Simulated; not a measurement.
# Sm2B2Pd6, r2SCAN: a self-consistent calculation at fixed positions

Program: an electronic-structure code (development build), plane waves with its own PAW datasets. The cell is strained, with displaced atoms. It was generated, and needn't be a real material.

## Input

Lengths are in Å, energies in eV and positions fractional. Keys for the starting density, mixing and convergence are left out.

```yaml
crystal:
  lattice:
    - [4.246965, 0.011883, -4.361631]
    - [0.025817, 4.130476, 0.013935]
    - [4.007903, 0.039752, 4.122569]
  atoms:
    - { symbol: Sm, position: [0.010728, 0.005328, 0.031451] }
    - { symbol: Sm, position: [0.511305, 0.963757, 0.503101] }
    - { symbol: B, position: [0.972428, 0.527199, 0.494379] }
    - { symbol: B, position: [0.474675, 0.520144, 0.998615] }
    - { symbol: Pd, position: [0.236158, 0.491783, 0.758844] }
    - { symbol: Pd, position: [0.747661, 0.465199, 0.235558] }
    - { symbol: Pd, position: [0.002107, 0.968659, 0.511946] }
    - { symbol: Pd, position: [0.512288, 0.01567, 0.004041] }
    - { symbol: Pd, position: [0.254483, 0.495152, 0.247338] }
    - { symbol: Pd, position: [0.739405, 0.523109, 0.752659] }
kpoints:
  mp_grid: { grid: [3, 4, 3], shift: [0.0, 0.0, 0.5] }
magnetization:
  spin_polarized: false
scf:
  occupations: { method: fermi_dirac }
  lower_state_search: standard
hamiltonian:
  pseudopotentials: { kind: paw }
  xc: r2scan
basis:
  ecutwfc: 500
```

## Result

- Free energy: -58737.8078 eV per cell, -5873.7808 eV per atom (its zero depends on the PAW datasets)
- Energy extrapolated to zero smearing: -58737.5959 eV per cell
- Valence electrons: 146
- k-points at the start of the run: 19
- Spin: not polarised

Electrons near each atom are the smooth valence density's integral over a sphere (radii in Å: Sm 1.40, B 1.15, Pd 1.40). The spheres may overlap, only waves up to 11 Å⁻¹ are summed, and the values aren't ionic charges.

| Atom | Electrons |
|---|---|
| Sm 1 | 13.90 |
| Sm 2 | 13.87 |
| B 3 | 3.52 |
| B 4 | 3.51 |
| Pd 5 | 17.70 |
| Pd 6 | 17.77 |
| Pd 7 | 17.80 |
| Pd 8 | 17.73 |
| Pd 9 | 17.72 |
| Pd 10 | 17.68 |

Long-wave Fourier components of the smooth valence density, as its integral over the cell times exp(-iG·r), in electrons:

| h k l | d, Å | Re | Im |
|---|---|---|---|
| 1 0 0 | 6.085 | -0.32 | 1.14 |
| 0 0 1 | 5.747 | 2.65 | -1.56 |
| 1 0 -1 | 4.237 | -9.90 | -0.24 |
| 0 1 0 | 4.130 | -10.0 | 1.98 |
| 1 0 1 | 4.122 | -10.2 | -0.64 |
| 1 1 0 | 3.424 | 0.20 | 2.42 |
| 1 -1 0 | 3.411 | 0.58 | 0.02 |
| 0 1 1 | 3.376 | -6.64 | -7.84 |
| 0 1 -1 | 3.332 | 2.64 | -5.28 |
| 2 0 0 | 3.043 | -3.43 | -6.88 |
| 1 -1 -1 | 2.968 | -4.00 | -3.16 |
| 1 1 -1 | 2.947 | -3.32 | 5.82 |
| 1 1 1 | 2.937 | -2.90 | -5.68 |
| 1 -1 1 | 2.899 | -3.87 | 2.89 |

This state isn't known to be the ground state.
